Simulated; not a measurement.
# Ho2Tm4, r2SCAN: a self-consistent calculation at fixed positions

Program: an electronic-structure code (development build), plane waves with its own PAW datasets. The cell is a known structure type with other elements put in, at an estimated volume. It was generated, and needn't be a real material.

## Input

Lengths are in Å, energies in eV and positions fractional. Keys for the starting density, mixing and convergence are left out.

```yaml
crystal:
  lattice:
    - [0.0, 4.43190811, 4.43190811]
    - [4.43190811, 0.0, 4.43190811]
    - [4.43190811, 4.43190811, 0.0]
  atoms:
    - { symbol: Ho, position: [0.125, 0.125, 0.125] }
    - { symbol: Ho, position: [0.875, 0.875, 0.875] }
    - { symbol: Tm, position: [0.5, 0.5, 0.5] }
    - { symbol: Tm, position: [0.0, 0.5, 0.5] }
    - { symbol: Tm, position: [0.5, 0.5, 0.0] }
    - { symbol: Tm, position: [0.5, 0.0, 0.5] }
kpoints:
  mp_grid: { grid: [4, 4, 4], shift: [0.0, 0.0, 0.0] }
magnetization:
  spin_polarized: false
scf:
  occupations: { method: cold, width: 0.0349 }
hamiltonian:
  pseudopotentials: { kind: paw }
  xc: r2scan
basis:
  ecutwfc: 500
```

## Result

- Free energy: -74341.4897 eV per cell, -12390.2483 eV per atom (its zero depends on the PAW datasets)
- Energy extrapolated to zero smearing: -74341.4895 eV per cell
- Valence electrons: 134
- k-points at the start of the run: 36 (the crystal's symmetry wasn't imposed)
- Spin: not polarised

Electrons near each atom are the smooth valence density's integral over a sphere (radii in Å: Ho 1.40, Tm 1.40). The spheres may overlap, only waves up to 11 Å⁻¹ are summed, and the values aren't ionic charges.

| Atom | Electrons |
|---|---|
| Ho 1 | 18.86 |
| Ho 2 | 18.86 |
| Tm 3 | 21.11 |
| Tm 4 | 21.11 |
| Tm 5 | 21.11 |
| Tm 6 | 21.11 |

Long-wave Fourier components of the smooth valence density, as its integral over the cell times exp(-iG·r), in electrons:

| h k l | d, Å | Re | Im |
|---|---|---|---|
| 0 0 1 | 5.117 | -14.6 | 0.00 |
| 0 1 0 | 5.117 | -14.6 | 0.00 |
| 1 0 0 | 5.117 | -14.6 | 0.00 |
| 1 1 1 | 5.117 | 14.6 | 0.00 |
| 0 1 -1 | 3.134 | 27.9 | 0.00 |
| 1 0 -1 | 3.134 | 27.9 | 0.00 |
| 1 1 2 | 3.134 | -27.9 | 0.00 |
| 1 2 1 | 3.134 | -27.9 | 0.00 |
| 1 -1 0 | 3.134 | 27.9 | 0.00 |
| 2 1 1 | 3.134 | -27.9 | 0.00 |
| 1 1 -1 | 2.672 | 46.9 | 0.00 |
| 1 2 0 | 2.672 | -46.9 | 0.00 |
| 2 1 0 | 2.672 | -46.9 | 0.00 |
| 2 2 1 | 2.672 | -46.9 | 0.00 |

This state isn't known to be the ground state.
